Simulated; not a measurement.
# I4Zn2, a composed functional: a self-consistent calculation at fixed positions

Program: an electronic-structure code (development build), plane waves with its own PAW datasets. The cell is a known structure type with other elements put in, then strained and with its atoms displaced. It was generated, and needn't be a real material.

## Input

Lengths are in Å, energies in eV and positions fractional. Keys for the starting density, mixing and convergence are left out.

```yaml
crystal:
  lattice:
    - [-0.049888, 6.145252, -0.05083]
    - [6.22447, -0.049888, -0.024875]
    - [3.111092, 3.096317, -5.881777]
  atoms:
    - { symbol: I, position: [0.330303, 0.399789, 0.767491] }
    - { symbol: I, position: [0.649959, 0.101763, 0.254025] }
    - { symbol: I, position: [0.893678, 0.864385, 0.740628] }
    - { symbol: I, position: [0.080108, 0.552182, 0.288877] }
    - { symbol: Zn, position: [0.981563, 0.965683, 0.009597] }
    - { symbol: Zn, position: [0.772172, 0.284494, 0.462649] }
kpoints:
  mp_grid: { grid: [2, 2, 2], shift: [0, 0, 0] }
magnetization:
  spin_polarized: false
scf:
  occupations: { method: gaussian, width: 0.0149 }
hamiltonian:
  pseudopotentials: { kind: paw }
  xc: { exchange: pbesol, correlation: pbesol, exx: { coeff: 0.16 } }
basis:
  ecutwfc: 420
```

## Result

The hybrid ran on the mesh above. Its free energy and density were then corrected to a 4×4×3 mesh, by adding the change that a PBEsol run showed between the two meshes.

- Free energy: -36373.6275 eV per cell, -6062.2712 eV per atom (its zero depends on the PAW datasets)
- Valence electrons: 92
- k-points at the start of the run: 8
- Spin: not polarised

Electrons near each atom are the smooth valence density's integral over a sphere (radii in Å: I 1.40, Zn 1.40). The spheres may overlap, only waves up to 11 Å⁻¹ are summed, and the values aren't ionic charges.

| Atom | Electrons |
|---|---|
| I 1 | 15.07 |
| I 2 | 15.18 |
| I 3 | 15.10 |
| I 4 | 15.47 |
| Zn 5 | 11.16 |
| Zn 6 | 11.79 |

Long-wave Fourier components of the smooth valence density, as the integral over the cell of the density times exp(-iG·r), in electrons:

| h k l | d, Å | Re | Im |
|---|---|---|---|
| 0 0 1 | 5.843 | -2.85 | -2.67 |
| 0 1 1 | 5.512 | 4.87 | 9.11 |
| 1 0 1 | 5.476 | 15.7 | -9.72 |
| 0 1 0 | 5.474 | 3.71 | -9.61 |
| 1 0 0 | 5.401 | 20.2 | 12.5 |
| 1 -1 0 | 4.408 | -0.59 | 7.58 |
| 1 1 1 | 4.337 | -1.90 | 9.25 |
| 1 -1 1 | 3.530 | 23.8 | 45.0 |
| 1 1 2 | 3.512 | 19.7 | -42.4 |
| 1 -1 -1 | 3.509 | 18.9 | -45.1 |
| 1 1 0 | 3.454 | 8.49 | 41.8 |
| 1 0 2 | 3.315 | 5.30 | 8.67 |
| 0 1 2 | 3.314 | 13.8 | -13.3 |
| 0 1 -1 | 3.290 | 18.0 | 8.60 |

This state isn't known to be the ground state.
